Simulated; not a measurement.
# Se4HgP2, a composed functional: a self-consistent calculation at fixed positions

Program: an electronic-structure code (development build), plane waves with its own PAW datasets. The cell is a known structure type with other elements put in, then strained and with its atoms displaced. It was generated, and needn't be a real material.

## Input

Lengths are in Å, energies in eV and positions fractional. Keys for the starting density, mixing and convergence are left out.

```yaml
crystal:
  lattice:
    - [0.042688, 5.565484, -0.020594]
    - [5.970214, 0.042688, 0.012363]
    - [2.993796, 2.825166, -5.683825]
  atoms:
    - { symbol: Se, position: [0.392815, 0.364556, 0.771986] }
    - { symbol: Se, position: [0.599332, 0.077608, 0.277721] }
    - { symbol: Se, position: [0.908824, 0.875333, 0.716186] }
    - { symbol: Se, position: [0.120073, 0.623207, 0.285254] }
    - { symbol: Hg, position: [0.996172, 0.990489, 0.997683] }
    - { symbol: P, position: [0.689549, 0.227163, 0.547695] }
    - { symbol: P, position: [0.482766, 0.534825, 0.980528] }
kpoints:
  mp_grid: { grid: [4, 4, 3], shift: [0.0, 0.0, 0.5] }
magnetization:
  spin_polarized: false
scf:
  occupations: { method: cold, width: 0.0294 }
  lower_state_search: "off"
hamiltonian:
  pseudopotentials: { kind: paw }
  xc:
    exchange: { pbe: { weight: 1.0, kappa: 0.547, mu: 0.1082 } }
    correlation: pbesol
basis:
  ecutwfc: 420
```

## Result

- Free energy: -36764.5916 eV per cell, -5252.0845 eV per atom (its zero depends on the PAW datasets)
- Energy extrapolated to zero smearing: -36764.5912 eV per cell
- Valence electrons: 94
- k-points at the start of the run: 26
- Spin: not polarised

Electrons near each atom are the smooth valence density's integral over a sphere (radii in Å: Se 1.40, Hg 1.40, P 1.39). The spheres may overlap, only waves up to 11 Å⁻¹ are summed, and the values aren't ionic charges.

| Atom | Electrons |
|---|---|
| Se 1 | 15.23 |
| Se 2 | 14.85 |
| Se 3 | 14.91 |
| Se 4 | 14.86 |
| Hg 5 | 18.74 |
| P 6 | 4.33 |
| P 7 | 4.21 |

Long-wave Fourier components of the smooth valence density, as its integral over the cell times exp(-iG·r), in electrons:

| h k l | d, Å | Re | Im |
|---|---|---|---|
| 0 0 1 | 5.680 | 10.8 | 1.75 |
| 0 1 0 | 5.294 | 17.0 | 0.90 |
| 0 1 1 | 5.275 | 14.4 | -1.38 |
| 1 0 1 | 5.012 | 9.38 | -3.58 |
| 1 0 0 | 4.983 | 11.7 | 0.63 |
| 1 1 1 | 4.101 | 14.7 | 4.61 |
| 1 -1 0 | 4.041 | 14.6 | -3.71 |
| 1 1 2 | 3.329 | 13.0 | -42.6 |
| 1 1 0 | 3.321 | 14.6 | 46.5 |
| 1 -1 1 | 3.306 | 26.5 | 45.0 |
| 1 -1 -1 | 3.280 | 15.0 | -43.7 |
| 0 1 -1 | 3.204 | 4.76 | 0.72 |
| 0 1 2 | 3.191 | 12.1 | -7.04 |
| 1 0 2 | 3.141 | 18.0 | -2.10 |

This state isn't known to be the ground state.
